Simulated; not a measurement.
# O4Cu4Cs4, r2SCAN: a self-consistent calculation at fixed positions

Program: an electronic-structure code (development build), plane waves with its own PAW datasets. The cell matches entry 1536958 of the Crystallography Open Database, at 0.993 times its volume per atom.

## Input

Lengths are in Å, energies in eV and positions fractional. Keys for the starting density, mixing and convergence are left out.

```yaml
crystal:
  lattice:
    - [2.94238803, 5.10665683, -5.0737364]
    - [2.94238803, -5.10665683, 0.0]
    - [2.94238803, 5.10665683, 5.0737364]
  atoms:
    - { symbol: O, position: [0.31195, 0.1261, 0.56195] }
    - { symbol: O, position: [0.81195, 0.1261, 0.06195] }
    - { symbol: O, position: [0.18805, 0.8739, 0.93805] }
    - { symbol: O, position: [0.68805, 0.8739, 0.43805] }
    - { symbol: Cu, position: [0.0, 0.0, 0.0] }
    - { symbol: Cu, position: [0.5, 0.0, 0.5] }
    - { symbol: Cu, position: [0.25, 0.0, 0.75] }
    - { symbol: Cu, position: [0.75, 0.0, 0.25] }
    - { symbol: Cs, position: [0.03925, 0.6715, 0.28925] }
    - { symbol: Cs, position: [0.53925, 0.6715, 0.78925] }
    - { symbol: Cs, position: [0.46075, 0.3285, 0.21075] }
    - { symbol: Cs, position: [0.96075, 0.3285, 0.71075] }
kpoints:
  mp_grid: { grid: [3, 4, 3], shift: [0.0, 0.5, 0.0] }
magnetization:
  spin_polarized: true
scf:
  occupations: { method: fermi_dirac, width: 0.0277 }
hamiltonian:
  pseudopotentials: { kind: paw }
  xc: r2scan
basis:
  ecutwfc: 500
```

## Result

- Free energy: -51545.3311 eV per cell, -4295.4443 eV per atom (its zero depends on the PAW datasets)
- Energy extrapolated to zero smearing: -51545.3311 eV per cell
- Valence electrons: 136
- k-points at the start of the run: 12
- Spin: collinear, with every site's spin moment under 0.01 μB

Electrons near each atom are the smooth valence density's integral over a sphere (radii in Å: O 0.95, Cu 1.40, Cs 1.40). The spheres may overlap, only waves up to 11 Å⁻¹ are summed, and the values aren't ionic charges.

| Atom | Electrons |
|---|---|
| O 1 | 5.70 |
| O 2 | 5.70 |
| O 3 | 5.70 |
| O 4 | 5.70 |
| Cu 5 | 19.31 |
| Cu 6 | 19.31 |
| Cu 7 | 19.31 |
| Cu 8 | 19.31 |
| Cs 9 | 6.70 |
| Cs 10 | 6.70 |
| Cs 11 | 6.70 |
| Cs 12 | 6.70 |

Long-wave Fourier components of the smooth valence density, as its integral over the cell times exp(-iG·r), in electrons:

| h k l | d, Å | Re | Im |
|---|---|---|---|
| 1 -1 1 | 5.107 | 55.0 | 0.00 |
| 0 1 0 | 5.099 | 73.3 | 0.00 |
| 1 0 1 | 5.099 | 73.3 | 0.00 |
| 0 1 -2 | 3.599 | 33.9 | 0.00 |
| 2 -1 0 | 3.599 | -33.9 | 0.00 |
| 1 1 -1 | 3.596 | -0.09 | 0.00 |
| 0 0 2 | 3.596 | -0.09 | 0.00 |
| 1 -1 -1 | 3.596 | 0.09 | 0.00 |
| 2 0 0 | 3.596 | 0.09 | 0.00 |
| 1 -2 1 | 2.947 | 56.0 | 0.00 |
| 2 -1 2 | 2.947 | 56.0 | 0.00 |
| 1 1 1 | 2.942 | 86.7 | 0.00 |
| 2 -2 2 | 2.553 | 34.6 | 0.00 |
| 0 2 0 | 2.550 | 48.7 | 0.00 |

This state isn't known to be the ground state.
